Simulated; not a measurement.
# Te4CdAl2Re, a composed functional: a self-consistent calculation at fixed positions

Program: an electronic-structure code (development build), plane waves with its own PAW datasets. The cell is a crystal's, with a point defect. It was generated, and needn't be a real material.

## Input

Lengths are in Å, energies in eV and positions fractional. Keys for the starting density, mixing and convergence are left out.

```yaml
crystal:
  lattice:
    - [0.040417, 6.137078, -0.188318]
    - [6.175006, 0.040417, -0.000789]
    - [3.108513, 3.28001, -6.386784]
  atoms:
    - { symbol: Te, position: [0.387246, 0.458095, 0.709192] }
    - { symbol: Te, position: [0.543668, 0.07173, 0.319003] }
    - { symbol: Te, position: [0.845207, 0.898169, 0.723575] }
    - { symbol: Te, position: [0.172486, 0.615698, 0.257346] }
    - { symbol: Cd, position: [0.956992, 0.906715, 0.056641] }
    - { symbol: Al, position: [0.750826, 0.298759, 0.508852] }
    - { symbol: Al, position: [0.483654, 0.496207, 0.019566] }
    - { symbol: Re, position: [0.424209, 0.858932, 0.702784] }
kpoints:
  mp_grid: { grid: [4, 3, 3], shift: [0.0, 0.5, 0.0] }
magnetization:
  spin_polarized: false
scf:
  occupations: { method: fermi_dirac }
  lower_state_search: "off"
hamiltonian:
  pseudopotentials: { kind: paw }
  xc: { exchange: rpw86, correlation: lda }
basis:
  ecutwfc: 420
```

## Result

- Free energy: -48869.6781 eV per cell, -6108.7098 eV per atom (its zero depends on the PAW datasets)
- Energy extrapolated to zero smearing: -48869.5753 eV per cell
- Valence electrons: 105
- k-points at the start of the run: 19
- Spin: not polarised

Electrons near each atom are the smooth valence density's integral over a sphere (radii in Å: Te 1.40, Cd 1.40, Al 1.40, Re 1.40). The spheres may overlap, only waves up to 11 Å⁻¹ are summed, and the values aren't ionic charges.

| Atom | Electrons |
|---|---|
| Te 1 | 14.33 |
| Te 2 | 14.25 |
| Te 3 | 14.26 |
| Te 4 | 14.35 |
| Cd 5 | 18.76 |
| Al 6 | 2.16 |
| Al 7 | 2.24 |
| Re 8 | 13.84 |

Long-wave Fourier components of the smooth valence density, as its integral over the cell times exp(-iG·r), in electrons:

| h k l | d, Å | Re | Im |
|---|---|---|---|
| 0 0 1 | 6.283 | 0.78 | 6.70 |
| 1 0 1 | 5.646 | 19.7 | -9.78 |
| 0 1 0 | 5.543 | 20.0 | 25.1 |
| 0 1 1 | 5.541 | 0.32 | 9.25 |
| 1 0 0 | 5.380 | -5.11 | -5.21 |
| 1 1 1 | 4.378 | 25.0 | 12.2 |
| 1 -1 0 | 4.321 | 4.39 | 10.4 |
| 1 1 2 | 3.668 | 12.3 | -31.6 |
| 1 -1 1 | 3.635 | 7.20 | 19.6 |
| 1 0 2 | 3.561 | 18.7 | 3.08 |
| 1 1 0 | 3.521 | 9.49 | 38.7 |
| 1 -1 -1 | 3.491 | 29.1 | -31.5 |
| 0 1 -1 | 3.467 | 11.5 | 8.13 |
| 0 1 2 | 3.466 | 18.7 | -10.7 |

This state isn't known to be the ground state.
